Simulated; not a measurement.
# TbS2Cs, PBE: a self-consistent calculation at fixed positions

Program: an electronic-structure code (development build), plane waves with its own PAW datasets. The cell is a known structure type with other elements put in, then strained and with its atoms displaced. It was generated, and needn't be a real material.

## Input

Lengths are in Å, energies in eV and positions fractional. Keys for the starting density, mixing and convergence are left out.

```yaml
crystal:
  lattice:
    - [2.067378, 3.400086, -0.004111]
    - [-2.179023, 3.464545, 0.088084]
    - [-2.314101, 1.266933, 7.775378]
  atoms:
    - { symbol: Tb, position: [0.459861, 0.983656, 0.504803] }
    - { symbol: S, position: [0.280538, 0.47409, 0.728001] }
    - { symbol: S, position: [0.751777, 0.435143, 0.333849] }
    - { symbol: Cs, position: [0.979891, 0.990377, 0.003104] }
kpoints:
  mp_grid: { grid: [5, 5, 3], shift: [0.5, 0.0, 0.5] }
magnetization:
  spin_polarized: false
scf:
  occupations: { method: fermi_dirac }
  lower_state_search: "off"
hamiltonian:
  pseudopotentials: { kind: paw }
  xc: pbe
basis:
  ecutwfc: 420
```

## Result

- Free energy: -17419.8864 eV per cell, -4354.9716 eV per atom (its zero depends on the PAW datasets)
- Energy extrapolated to zero smearing: -17419.4751 eV per cell
- Valence electrons: 40
- k-points at the start of the run: 38
- Spin: not polarised

Electrons near each atom are the smooth valence density's integral over a sphere (radii in Å: Tb 1.40, S 1.32, Cs 1.40). The spheres may overlap, only waves up to 11 Å⁻¹ are summed, and the values aren't ionic charges.

| Atom | Electrons |
|---|---|
| Tb 1 | 16.81 |
| S 2 | 5.33 |
| S 3 | 5.40 |
| Cs 4 | 6.74 |

Long-wave Fourier components of the smooth valence density, as its integral over the cell times exp(-iG·r), in electrons:

| h k l | d, Å | Re | Im |
|---|---|---|---|
| 0 0 1 | 7.708 | -13.3 | 1.09 |
| 0 0 2 | 3.854 | 12.5 | 1.26 |
| 0 1 1 | 3.642 | -7.48 | -0.63 |
| 1 0 0 | 3.505 | -9.15 | -2.66 |
| 0 1 0 | 3.439 | 10.2 | -0.31 |
| 1 0 -1 | 3.426 | 9.98 | 3.55 |
| 1 1 0 | 3.382 | -6.73 | -3.44 |
| 1 1 1 | 3.309 | 9.10 | 4.64 |
| 0 1 2 | 3.163 | 20.5 | 0.04 |
| 1 0 1 | 2.998 | 19.3 | 1.30 |
| 1 1 -1 | 2.921 | 17.3 | 6.48 |
| 1 0 -2 | 2.855 | -4.78 | -2.05 |
| 0 1 -1 | 2.802 | -6.49 | -0.25 |
| 1 1 2 | 2.786 | -6.01 | -3.27 |

This state isn't known to be the ground state.
